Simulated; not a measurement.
# Cu2Na2N2, a composed functional: a self-consistent calculation at fixed positions

Program: an electronic-structure code (development build), plane waves with its own PAW datasets. The cell is a known structure type with other elements put in, at an estimated volume. It was generated, and needn't be a real material.

## Input

Lengths are in Å, energies in eV and positions fractional. Keys for the starting density, mixing and convergence are left out.

```yaml
crystal:
  lattice:
    - [3.34791457, 0.0, 0.0]
    - [0.0, 3.34791457, 0.0]
    - [0.0, 0.0, 7.0878263]
  atoms:
    - { symbol: Cu, position: [0.0, 0.5, 0.0839] }
    - { symbol: Cu, position: [0.5, 0.0, 0.9161] }
    - { symbol: Na, position: [0.0, 0.5, 0.6503] }
    - { symbol: Na, position: [0.5, 0.0, 0.3497] }
    - { symbol: "N", position: [0.0, 0.5, 0.33] }
    - { symbol: "N", position: [0.5, 0.0, 0.67] }
kpoints:
  mp_grid: { grid: [5, 5, 3], shift: [0.5, 0.5, 0.0] }
magnetization:
  spin_polarized: false
scf:
  occupations: { method: fermi_dirac }
  lower_state_search: "off"
hamiltonian:
  pseudopotentials: { kind: paw }
  xc: { exchange: { rpbe: 0.83, slater: 0.17 }, correlation: vwn5 }
basis:
  ecutwfc: 420
```

## Result

- Free energy: -17052.7431 eV per cell, -2842.1239 eV per atom (its zero depends on the PAW datasets)
- Energy extrapolated to zero smearing: -17052.6428 eV per cell
- Valence electrons: 66
- k-points at the start of the run: 12
- Spin: not polarised

Electrons near each atom are the smooth valence density's integral over a sphere (radii in Å: Cu 1.40, Na 1.40, N 1.02). The spheres may overlap, only waves up to 11 Å⁻¹ are summed, and the values aren't ionic charges.

| Atom | Electrons |
|---|---|
| Cu 1 | 18.93 |
| Cu 2 | 18.93 |
| Na 3 | 8.55 |
| Na 4 | 8.55 |
| N 5 | 4.71 |
| N 6 | 4.71 |

Long-wave Fourier components of the smooth valence density, as its integral over the cell times exp(-iG·r), in electrons:

| h k l | d, Å | Re | Im |
|---|---|---|---|
| 0 0 1 | 7.088 | 16.6 | 0.00 |
| 0 0 2 | 3.544 | 6.72 | 0.00 |
| 0 1 1 | 3.027 | 0.00 | 9.86 |
| 0 1 -1 | 3.027 | 0.00 | -9.86 |
| 1 0 1 | 3.027 | 0.00 | -9.86 |
| 1 0 -1 | 3.027 | 0.00 | 9.86 |
| 0 1 2 | 2.434 | 0.00 | 29.6 |
| 0 1 -2 | 2.434 | 0.00 | -29.6 |
| 1 0 2 | 2.434 | 0.00 | -29.6 |
| 1 0 -2 | 2.434 | 0.00 | 29.6 |
| 1 1 0 | 2.367 | -42.7 | 0.00 |
| 1 -1 0 | 2.367 | -42.7 | 0.00 |
| 0 0 3 | 2.363 | 16.3 | 0.00 |
| 1 1 1 | 2.245 | -12.1 | 0.00 |

This state isn't known to be the ground state.
